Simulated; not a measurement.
# CeSb, PBE: a self-consistent calculation at fixed positions

Program: an electronic-structure code (development build), plane waves with its own PAW datasets. The cell is strained, with displaced atoms. It was generated, and needn't be a real material.

## Input

Lengths are in Å, energies in eV and positions fractional. Keys for the starting density, mixing and convergence are left out.

```yaml
crystal:
  lattice:
    - [0.026249, 3.23539, 3.269072]
    - [3.219834, 0.015671, 3.27965]
    - [3.207513, 3.233647, 0.027992]
  atoms:
    - { symbol: Ce, position: [0.055302, 0.965623, 0.019702] }
    - { symbol: Sb, position: [0.493392, 0.46263, 0.471851] }
kpoints:
  mp_grid: { grid: [5, 5, 5], shift: [0.0, 0.5, 0.5] }
magnetization:
  spin_polarized: true
scf:
  occupations: { method: fermi_dirac, width: 0.0129 }
hamiltonian:
  pseudopotentials: { kind: paw }
  xc: pbe
basis:
  ecutwfc: 420
```

## Result

- Free energy: -13061.7678 eV per cell, -6530.8839 eV per atom (its zero depends on the PAW datasets)
- Energy extrapolated to zero smearing: -13061.7672 eV per cell
- Valence electrons: 27
- k-points at the start of the run: 63
- Spin: collinear
- Total spin moment of the cell: about 1.0 μB

Electrons near each atom are the smooth valence density's integral over a sphere (radii in Å: Ce 1.40, Sb 1.40). The spheres may overlap, only waves up to 11 Å⁻¹ are summed, and the values aren't ionic charges. The spin moments are the program's own, from other spheres that don't overlap.

| Atom | Electrons | Spin moment, μB |
|---|---|---|
| Ce 1 | 9.32 | 0.91 |
| Sb 2 | 13.30 | -0.03 |

Long-wave Fourier components of the smooth valence density, as its integral over the cell times exp(-iG·r), in electrons:

| h k l | d, Å | Re | Im |
|---|---|---|---|
| 1 1 1 | 3.755 | -3.44 | -6.24 |
| 0 1 0 | 3.731 | -4.16 | -1.11 |
| 1 0 0 | 3.715 | -4.67 | -2.55 |
| 0 0 1 | 3.712 | -4.19 | -2.62 |
| 1 1 0 | 3.260 | 14.3 | 1.94 |
| 1 0 1 | 3.227 | 13.7 | -0.24 |
| 0 1 1 | 3.200 | 13.6 | 4.24 |
| 2 1 1 | 2.300 | 8.13 | 1.78 |
| 1 2 1 | 2.298 | 7.85 | 4.23 |
| 0 1 -1 | 2.287 | 9.15 | 1.24 |
| 1 1 2 | 2.277 | 7.78 | 3.05 |
| 1 0 -1 | 2.270 | 9.11 | -1.47 |
| 1 -1 0 | 2.267 | 8.67 | -2.61 |
| 2 2 1 | 1.971 | -2.82 | -4.41 |

This state isn't known to be the ground state. An open f shell has many self-consistent states, and a run often ends in a higher one.
